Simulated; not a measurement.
# CdPtC6N6, r2SCAN: a self-consistent calculation at fixed positions

Program: an electronic-structure code (development build), plane waves with its own PAW datasets. The cell is strained, with displaced atoms. It was generated, and needn't be a real material.

## Input

Lengths are in Å, energies in eV and positions fractional. Keys for the starting density, mixing and convergence are left out.

```yaml
crystal:
  lattice:
    - [-0.02683578, 5.5396476, 5.5780011]
    - [5.50186893, -0.00395691, 5.55512224]
    - [5.50805301, 5.52295281, -0.01014099]
  atoms:
    - { symbol: Cd, position: [0.50524407, 0.48893606, 0.52442404] }
    - { symbol: Pt, position: [0.01918509, 0.00152552, 0.97504282] }
    - { symbol: C, position: [0.1894926, 0.18509218, 0.83284597] }
    - { symbol: C, position: [0.79890348, 0.81604126, 0.18524664] }
    - { symbol: C, position: [0.80928622, 0.17662261, 0.20655788] }
    - { symbol: C, position: [0.19256555, 0.80795711, 0.79912514] }
    - { symbol: C, position: [0.18635494, 0.82094004, 0.17550422] }
    - { symbol: C, position: [0.80025449, 0.19409479, 0.82605563] }
    - { symbol: "N", position: [0.27416224, 0.29864165, 0.72342095] }
    - { symbol: "N", position: [0.74805437, 0.6953632, 0.2929133] }
    - { symbol: "N", position: [0.72588293, 0.26620563, 0.28051706] }
    - { symbol: "N", position: [0.2872927, 0.72237175, 0.73314578] }
    - { symbol: "N", position: [0.28625195, 0.7246673, 0.26643987] }
    - { symbol: "N", position: [0.72525423, 0.27584064, 0.70631042] }
kpoints:
  mp_grid: { grid: [3, 3, 3], shift: [0.0, 0.5, 0.5] }
magnetization:
  spin_polarized: false
scf:
  occupations: { method: methfessel_paxton, width: 0.0417 }
  lower_state_search: "off"
hamiltonian:
  pseudopotentials: { kind: paw }
  xc: r2scan
basis:
  ecutwfc: 500
```

## Result

- Free energy: -24597.6864 eV per cell, -1756.9776 eV per atom (its zero depends on the PAW datasets)
- Energy extrapolated to zero smearing: -24597.6864 eV per cell
- Valence electrons: 92
- k-points at the start of the run: 14
- Spin: not polarised

Electrons near each atom are the smooth valence density's integral over a sphere (radii in Å: Cd 1.40, Pt 1.40, C 1.06, N 1.02). The spheres may overlap, only waves up to 11 Å⁻¹ are summed, and the values aren't ionic charges.

| Atom | Electrons |
|---|---|
| Cd 1 | 18.45 |
| Pt 2 | 17.41 |
| C 3 | 4.87 |
| C 4 | 5.20 |
| C 5 | 5.68 |
| C 6 | 6.03 |
| C 7 | 5.09 |
| C 8 | 4.89 |
| N 9 | 5.44 |
| N 10 | 5.72 |
| N 11 | 6.04 |
| N 12 | 6.21 |
| N 13 | 5.57 |
| N 14 | 5.50 |

Long-wave Fourier components of the smooth valence density, as its integral over the cell times exp(-iG·r), in electrons:

| h k l | d, Å | Re | Im |
|---|---|---|---|
| 1 0 0 | 6.424 | 0.74 | -0.91 |
| 0 0 1 | 6.398 | 1.00 | 4.90 |
| 0 1 0 | 6.389 | 0.41 | -1.45 |
| 1 1 1 | 6.382 | 0.59 | 2.60 |
| 1 1 0 | 5.572 | 50.7 | -1.23 |
| 1 0 1 | 5.533 | 50.5 | -5.37 |
| 0 1 1 | 5.518 | 49.7 | 0.45 |
| 1 0 -1 | 3.932 | 17.7 | -2.73 |
| 2 1 1 | 3.930 | 18.6 | -3.10 |
| 0 1 -1 | 3.922 | 20.2 | 2.41 |
| 1 -1 0 | 3.915 | 18.4 | -2.78 |
| 1 2 1 | 3.909 | 18.8 | 0.06 |
| 1 1 2 | 3.900 | 17.9 | -3.64 |
| 2 1 0 | 3.364 | -4.24 | -3.51 |

This state isn't known to be the ground state.
